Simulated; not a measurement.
# Cu2Na2Te2, PBE: a self-consistent calculation at fixed positions

Program: an electronic-structure code (development build), plane waves with its own PAW datasets. The cell matches entry 7221371 of the Crystallography Open Database, at 1.018 times its volume per atom.

## Input

Lengths are in Å, energies in eV and positions fractional. Keys for the starting density, mixing and convergence are left out.

```yaml
crystal:
  lattice:
    - [4.405976, 0.0, 0.0]
    - [0.0, 4.405976, 0.0]
    - [0.0, 0.0, 7.152166]
  atoms:
    - { symbol: Cu, position: [0.75, 0.25, 0.5] }
    - { symbol: Cu, position: [0.25, 0.75, 0.5] }
    - { symbol: Na, position: [0.25, 0.25, 0.166] }
    - { symbol: Na, position: [0.75, 0.75, 0.834] }
    - { symbol: Te, position: [0.25, 0.25, 0.723] }
    - { symbol: Te, position: [0.75, 0.75, 0.277] }
kpoints:
  mp_grid: { grid: [4, 4, 3], shift: [0.0, 0.0, 0.5] }
magnetization:
  spin_polarized: false
scf:
  occupations: { method: fermi_dirac, width: 0.0129 }
  lower_state_search: "off"
hamiltonian:
  pseudopotentials: { kind: paw }
  xc: pbe
basis:
  ecutwfc: 420
```

## Result

- Free energy: -30185.8709 eV per cell, -5030.9785 eV per atom (its zero depends on the PAW datasets)
- Energy extrapolated to zero smearing: -30185.8709 eV per cell
- Valence electrons: 88
- k-points at the start of the run: 12
- Spin: not polarised

Electrons near each atom are the smooth valence density's integral over a sphere (radii in Å: Cu 1.40, Na 1.40, Te 1.40). The spheres may overlap, only waves up to 11 Å⁻¹ are summed, and the values aren't ionic charges.

| Atom | Electrons |
|---|---|
| Cu 1 | 18.44 |
| Cu 2 | 18.44 |
| Na 3 | 8.27 |
| Na 4 | 8.27 |
| Te 5 | 14.17 |
| Te 6 | 14.17 |

Long-wave Fourier components of the smooth valence density, as its integral over the cell times exp(-iG·r), in electrons:

| h k l | d, Å | Re | Im |
|---|---|---|---|
| 0 0 1 | 7.152 | -32.5 | 0.00 |
| 0 1 1 | 3.751 | 9.58 | 0.00 |
| 0 1 -1 | 3.751 | -9.58 | 0.00 |
| 1 0 1 | 3.751 | 9.58 | 0.00 |
| 1 0 -1 | 3.751 | -9.58 | 0.00 |
| 0 0 2 | 3.576 | 3.77 | 0.00 |
| 1 1 0 | 3.115 | -3.25 | 0.00 |
| 1 -1 0 | 3.115 | 3.25 | 0.00 |
| 1 1 1 | 2.856 | -32.1 | 0.00 |
| 1 1 -1 | 2.856 | -32.1 | 0.00 |
| 1 -1 1 | 2.856 | 32.1 | 0.00 |
| 1 -1 -1 | 2.856 | 32.1 | 0.00 |
| 0 1 2 | 2.777 | -16.9 | 0.00 |
| 0 1 -2 | 2.777 | 16.9 | 0.00 |

This state isn't known to be the ground state.
